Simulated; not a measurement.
# SrF6Cr, PBE: a self-consistent calculation at fixed positions

Program: an electronic-structure code (development build), plane waves with its own PAW datasets. The cell is disordered. It was generated, and needn't be a real material.

## Input

Lengths are in Å, energies in eV and positions fractional. Keys for the starting density, mixing and convergence are left out.

```yaml
crystal:
  lattice:
    - [3.805669, -0.716962, -0.762792]
    - [-0.55343, 6.200474, -1.161683]
    - [-0.198994, -0.261757, 4.867969]
  atoms:
    - { symbol: Sr, position: [0.422425, 0.188245, 0.173455] }
    - { symbol: F, position: [0.804894, 0.657813, 0.959184] }
    - { symbol: F, position: [0.298771, 0.764512, 0.271521] }
    - { symbol: F, position: [0.8086, 0.027997, 0.647557] }
    - { symbol: F, position: [0.573018, 0.83871, 0.810722] }
    - { symbol: F, position: [0.93163, 0.768295, 0.61788] }
    - { symbol: F, position: [0.294938, 0.977889, 0.585604] }
    - { symbol: Cr, position: [0.17257, 0.476926, 0.722094] }
kpoints:
  mp_grid: { grid: [5, 3, 4], shift: [0.5, 0.5, 0.0] }
magnetization:
  spin_polarized: false
scf:
  occupations: { method: fermi_dirac }
  lower_state_search: "off"
hamiltonian:
  pseudopotentials: { kind: paw }
  xc: pbe
basis:
  ecutwfc: 420
```

## Result

- Free energy: -11754.6705 eV per cell, -1469.3338 eV per atom (its zero depends on the PAW datasets)
- Energy extrapolated to zero smearing: -11754.4224 eV per cell
- Valence electrons: 66
- k-points at the start of the run: 31
- Spin: not polarised

Electrons near each atom are the smooth valence density's integral over a sphere (radii in Å: Sr 1.40, F 0.96, Cr 1.40). The spheres may overlap, only waves up to 11 Å⁻¹ are summed, and the values aren't ionic charges.

| Atom | Electrons |
|---|---|
| Sr 1 | 7.93 |
| F 2 | 6.56 |
| F 3 | 6.57 |
| F 4 | 6.59 |
| F 5 | 6.61 |
| F 6 | 6.58 |
| F 7 | 6.58 |
| Cr 8 | 12.61 |

Long-wave Fourier components of the smooth valence density, as its integral over the cell times exp(-iG·r), in electrons:

| h k l | d, Å | Re | Im |
|---|---|---|---|
| 0 1 0 | 5.889 | 5.01 | 15.2 |
| 0 0 1 | 4.542 | -5.18 | 18.8 |
| 0 1 -1 | 4.261 | -1.32 | 1.95 |
| 1 0 0 | 3.679 | 0.67 | -7.01 |
| 1 -1 0 | 3.636 | -4.01 | 1.97 |
| 1 0 -1 | 3.378 | -0.84 | -3.54 |
| 0 1 1 | 3.169 | -13.6 | -2.24 |
| 1 -1 -1 | 2.993 | 17.5 | -5.21 |
| 0 2 0 | 2.944 | 0.64 | 0.92 |
| 0 2 -1 | 2.895 | -1.13 | -22.8 |
| 1 1 -1 | 2.871 | 0.48 | 7.92 |
| 1 1 0 | 2.776 | -12.9 | 8.04 |
| 1 -2 0 | 2.721 | -1.45 | -4.16 |
| 1 -1 1 | 2.705 | -9.49 | 2.16 |

This state isn't known to be the ground state.
